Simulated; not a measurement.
# Ti3Nb, a composed functional: a self-consistent calculation at fixed positions

Program: an electronic-structure code (development build), plane waves with its own PAW datasets. The cell is a known structure type with other elements put in, at an estimated volume. It was generated, and needn't be a real material.

## Input

Lengths are in Å, energies in eV and positions fractional. Keys for the starting density, mixing and convergence are left out.

```yaml
crystal:
  lattice:
    - [3.85981156, 0.0, 0.0]
    - [0.0, 3.85981156, 0.0]
    - [0.0, 0.0, 3.85981156]
  atoms:
    - { symbol: Ti, position: [0.0, 0.5, 0.5] }
    - { symbol: Ti, position: [0.5, 0.0, 0.5] }
    - { symbol: Ti, position: [0.5, 0.5, 0.0] }
    - { symbol: Nb, position: [0.0, 0.0, 0.0] }
kpoints:
  mp_grid: { grid: [5, 5, 5], shift: [0.5, 0.5, 0.5] }
magnetization:
  spin_polarized: false
scf:
  occupations: { method: fermi_dirac, width: 0.0477 }
  lower_state_search: "off"
hamiltonian:
  pseudopotentials: { kind: paw }
  xc: { exchange: { rpw86: 0.49, pbe: 0.51 }, correlation: lyp }
basis:
  ecutwfc: 420
```

## Result

- Free energy: -12099.9878 eV per cell, -3024.9969 eV per atom (its zero depends on the PAW datasets)
- Energy extrapolated to zero smearing: -12099.9701 eV per cell
- Valence electrons: 49
- k-points at the start of the run: 10
- Spin: not polarised

Electrons near each atom are the smooth valence density's integral over a sphere (radii in Å: Ti 1.40, Nb 1.40). The spheres may overlap, only waves up to 11 Å⁻¹ are summed, and the values aren't ionic charges.

| Atom | Electrons |
|---|---|
| Ti 1 | 11.44 |
| Ti 2 | 11.44 |
| Ti 3 | 11.44 |
| Nb 4 | 11.86 |

Long-wave Fourier components of the smooth valence density, as its integral over the cell times exp(-iG·r), in electrons:

| h k l | d, Å | Re | Im |
|---|---|---|---|
| 0 0 1 | 3.860 | -0.08 | 0.00 |
| 0 1 0 | 3.860 | -0.08 | 0.00 |
| 1 0 0 | 3.860 | -0.08 | 0.00 |
| 0 1 1 | 2.729 | -0.66 | 0.00 |
| 0 1 -1 | 2.729 | -0.66 | 0.00 |
| 1 0 1 | 2.729 | -0.66 | 0.00 |
| 1 0 -1 | 2.729 | -0.66 | 0.00 |
| 1 1 0 | 2.729 | -0.66 | 0.00 |
| 1 -1 0 | 2.729 | -0.66 | 0.00 |
| 1 1 1 | 2.228 | 21.1 | 0.00 |
| 1 1 -1 | 2.228 | 21.1 | 0.00 |
| 1 -1 1 | 2.228 | 21.1 | 0.00 |
| 1 -1 -1 | 2.228 | 21.1 | 0.00 |
| 0 0 2 | 1.930 | 17.3 | 0.00 |

This state isn't known to be the ground state.
